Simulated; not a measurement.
# Ag8Eu4, PBE: a self-consistent calculation at fixed positions

Program: an electronic-structure code (development build), plane waves with its own PAW datasets. The cell matches entry 1509793 of the Crystallography Open Database, at 1.000 times its volume per atom.

## Input

Lengths are in Å, energies in eV and positions fractional. Keys for the starting density, mixing and convergence are left out.

```yaml
crystal:
  lattice:
    - [-2.37609274, 3.7433584, 4.08130047]
    - [4.75218549, -7.48671679, 8.16260095]
    - [2.37609274, 3.7433584, -4.08130047]
  atoms:
    - { symbol: Ag, position: [0.89, 0.165, 0.56] }
    - { symbol: Ag, position: [0.89, 0.665, 0.56] }
    - { symbol: Ag, position: [0.27, 0.165, 0.94] }
    - { symbol: Ag, position: [0.27, 0.665, 0.94] }
    - { symbol: Ag, position: [0.11, 0.335, 0.44] }
    - { symbol: Ag, position: [0.11, 0.835, 0.44] }
    - { symbol: Ag, position: [0.73, 0.335, 0.06] }
    - { symbol: Ag, position: [0.73, 0.835, 0.06] }
    - { symbol: Eu, position: [0.29, 0.02, 0.25] }
    - { symbol: Eu, position: [0.29, 0.52, 0.25] }
    - { symbol: Eu, position: [0.71, 0.48, 0.75] }
    - { symbol: Eu, position: [0.71, 0.98, 0.75] }
kpoints:
  mp_grid: { grid: [3, 3, 5], shift: [0.5, 0.5, 0.0] }
magnetization:
  spin_polarized: true
scf:
  occupations: { method: gaussian, width: 0.1387 }
hamiltonian:
  pseudopotentials: { kind: paw }
  xc: pbe
basis:
  ecutwfc: 420
```

## Result

- Free energy: -95794.0447 eV per cell, -7982.8371 eV per atom (its zero depends on the PAW datasets)
- Energy extrapolated to zero smearing: -95794.0066 eV per cell
- Valence electrons: 220
- k-points at the start of the run: 23
- Spin: collinear

Electrons near each atom are the smooth valence density's integral over a sphere (radii in Å: Ag 1.40, Eu 1.40). The spheres may overlap, only waves up to 11 Å⁻¹ are summed, and the values aren't ionic charges. The spin moments are the program's own, from other spheres that don't overlap.

| Atom | Electrons | Spin moment, μB |
|---|---|---|
| Ag 1 | 18.12 | 0.00 |
| Ag 2 | 18.12 | 0.00 |
| Ag 3 | 18.12 | 0.00 |
| Ag 4 | 18.12 | 0.00 |
| Ag 5 | 18.12 | 0.00 |
| Ag 6 | 18.12 | 0.00 |
| Ag 7 | 18.12 | 0.00 |
| Ag 8 | 18.12 | 0.00 |
| Eu 9 | 14.76 | 6.80 |
| Eu 10 | 14.76 | 6.80 |
| Eu 11 | 14.76 | 6.80 |
| Eu 12 | 14.76 | 6.80 |

Long-wave Fourier components of the smooth valence density, as its integral over the cell times exp(-iG·r), in electrons:

| h k l | d, Å | Re | Im |
|---|---|---|---|
| 0 2 -1 | 5.517 | -29.3 | 0.00 |
| 1 0 0 | 5.517 | 29.3 | 0.00 |
| 0 2 0 | 4.107 | -11.4 | 0.00 |
| 1 0 -1 | 4.107 | -11.4 | 0.00 |
| 1 2 -1 | 4.081 | -22.3 | 0.00 |
| 1 -2 1 | 3.743 | 38.6 | 0.00 |
| 0 4 -1 | 2.861 | 48.1 | 0.00 |
| 1 2 0 | 2.861 | -48.1 | 0.00 |
| 1 2 -2 | 2.861 | 48.1 | 0.00 |
| 2 0 -1 | 2.861 | -48.1 | 0.00 |
| 1 -4 1 | 2.767 | -68.3 | 0.00 |
| 1 0 1 | 2.767 | -68.3 | 0.00 |
| 0 2 -2 | 2.767 | -68.3 | 0.00 |
| 2 -2 0 | 2.767 | -68.3 | 0.00 |

This state isn't known to be the ground state.
